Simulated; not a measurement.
# Cu2La2Se2O2, PBEsol with spin-orbit coupling: a self-consistent calculation at fixed positions

Program: an electronic-structure code (development build), plane waves with its own PAW datasets. The cell matches entry 1532344 of the Crystallography Open Database, at 0.999 times its volume per atom.

## Input

Lengths are in Å, energies in eV and positions fractional. Keys for the starting density, mixing and convergence are left out.

```yaml
crystal:
  lattice:
    - [4.065612, 0.0, 0.0]
    - [0.0, 4.065612, 0.0]
    - [0.0, 0.0, 8.794238]
  atoms:
    - { symbol: Cu, position: [0.25, 0.75, 0.5], spin: 1, spin_axis: [0.0, 0.0, 1.0] }
    - { symbol: Cu, position: [0.75, 0.25, 0.5], spin: 1, spin_axis: [0.0, 0.0, 1.0] }
    - { symbol: La, position: [0.25, 0.25, 0.1398] }
    - { symbol: La, position: [0.75, 0.75, 0.8602] }
    - { symbol: Se, position: [0.25, 0.25, 0.6698] }
    - { symbol: Se, position: [0.75, 0.75, 0.3302] }
    - { symbol: O, position: [0.25, 0.75, 0.0] }
    - { symbol: O, position: [0.75, 0.25, 0.0] }
kpoints:
  mp_grid: { grid: [5, 5, 2], shift: [0.0, 0.0, 0.5] }
magnetization:
  noncollinear: true
  spin_orbit: true
scf:
  occupations: { method: gaussian, width: 0.0382 }
hamiltonian:
  pseudopotentials: { kind: paw_fr }
  xc: pbesol
basis:
  ecutwfc: 420
```

## Result

- Free energy: -37492.8224 eV per cell, -4686.6028 eV per atom (its zero depends on the PAW datasets)
- Energy extrapolated to zero smearing: -37492.8224 eV per cell
- Valence electrons: 104
- k-points at the start of the run: 6
- Spin: spinor wavefunctions, with every site's spin moment under 0.01 μB

Electrons near each atom are the smooth valence density's integral over a sphere (radii in Å: Cu 1.40, La 1.40, Se 1.40, O 0.95). The spheres may overlap, only waves up to 11 Å⁻¹ are summed, and the values aren't ionic charges.

| Atom | Electrons |
|---|---|
| Cu 1 | 18.46 |
| Cu 2 | 18.46 |
| La 3 | 8.30 |
| La 4 | 8.30 |
| Se 5 | 15.11 |
| Se 6 | 15.11 |
| O 7 | 5.68 |
| O 8 | 5.68 |

Long-wave Fourier components of the smooth valence density, as its integral over the cell times exp(-iG·r), in electrons:

| h k l | d, Å | Re | Im |
|---|---|---|---|
| 0 0 1 | 8.794 | -27.4 | 0.00 |
| 0 0 2 | 4.397 | 27.5 | 0.00 |
| 0 1 1 | 3.690 | 13.1 | 0.00 |
| 0 1 -1 | 3.690 | -13.1 | 0.00 |
| 1 0 1 | 3.690 | 13.1 | 0.00 |
| 1 0 -1 | 3.690 | -13.1 | 0.00 |
| 0 1 2 | 2.985 | -26.2 | 0.00 |
| 0 1 -2 | 2.985 | 26.2 | 0.00 |
| 1 0 2 | 2.985 | -26.2 | 0.00 |
| 1 0 -2 | 2.985 | 26.2 | 0.00 |
| 0 0 3 | 2.931 | -5.28 | 0.00 |
| 1 1 0 | 2.875 | 8.76 | 0.00 |
| 1 -1 0 | 2.875 | -8.76 | 0.00 |
| 1 1 1 | 2.732 | -13.9 | 0.00 |

This state isn't known to be the ground state.
